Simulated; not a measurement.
# Mn3PdN, a composed functional: a self-consistent calculation at fixed positions

Program: an electronic-structure code (development build), plane waves with its own PAW datasets. The cell is a crystal's, with a point defect. It was generated, and needn't be a real material.

## Input

Lengths are in Å, energies in eV and positions fractional. Keys for the starting density, mixing and convergence are left out.

```yaml
crystal:
  lattice:
    - [4.142223, 0.068548, -0.067092]
    - [0.068548, 3.778526, -0.020615]
    - [-0.067092, -0.020615, 3.951393]
  atoms:
    - { symbol: Mn, position: [0.000397, 0.010661, 0.996072] }
    - { symbol: Pd, position: [0.005514, 0.499045, 0.505929] }
    - { symbol: Mn, position: [0.51199, 0.992521, 0.50766] }
    - { symbol: Mn, position: [0.491763, 0.491359, 0.000643] }
    - { symbol: "N", position: [0.495151, 0.49892, 0.497367] }
kpoints:
  mp_grid: { grid: [3, 3, 3], shift: [0, 0, 0] }
magnetization:
  spin_polarized: false
scf:
  occupations: { method: fermi_dirac }
hamiltonian:
  pseudopotentials: { kind: paw }
  xc:
    exchange: pbe
    correlation: pbe
    exx: { coeff: 0.142, omega: 0.234 }
basis:
  ecutwfc: 420
```

## Result

The hybrid ran on the mesh above. Its free energy and density were then corrected to a 4×5×5 mesh, by adding the change that a PBE run showed between the two meshes.

- Free energy: -19047.1684 eV per cell, -3809.4337 eV per atom (its zero depends on the PAW datasets)
- Valence electrons: 68
- k-points at the start of the run: 14
- Spin: not polarised

Electrons near each atom are the smooth valence density's integral over a sphere (radii in Å: Mn 1.40, Pd 1.40, N 1.02). The spheres may overlap, only waves up to 11 Å⁻¹ are summed, and the values aren't ionic charges.

| Atom | Electrons |
|---|---|
| Mn 1 | 14.25 |
| Pd 2 | 17.60 |
| Mn 3 | 15.10 |
| Mn 4 | 14.83 |
| N 5 | 5.15 |

Long-wave Fourier components of the smooth valence density, as its integral over the cell times exp(-iG·r), in electrons:

| h k l | d, Å | Re | Im |
|---|---|---|---|
| 1 0 0 | 4.139 | -1.99 | -0.35 |
| 0 0 1 | 3.950 | -5.72 | 1.28 |
| 0 1 0 | 3.777 | -5.55 | -0.98 |
| 1 0 -1 | 2.905 | 2.01 | -1.12 |
| 1 1 0 | 2.839 | 1.90 | 1.09 |
| 1 0 1 | 2.812 | 1.95 | -0.54 |
| 0 1 -1 | 2.743 | 4.01 | -1.99 |
| 1 -1 0 | 2.743 | 2.04 | 2.33 |
| 0 1 1 | 2.716 | 3.93 | -1.16 |
| 1 1 -1 | 2.339 | 32.3 | 0.33 |
| 1 1 1 | 2.273 | 31.4 | -0.88 |
| 1 -1 -1 | 2.269 | 31.4 | -0.32 |
| 1 -1 1 | 2.238 | 30.9 | -1.50 |
| 2 0 0 | 2.069 | 33.0 | -0.81 |

This state isn't known to be the ground state.
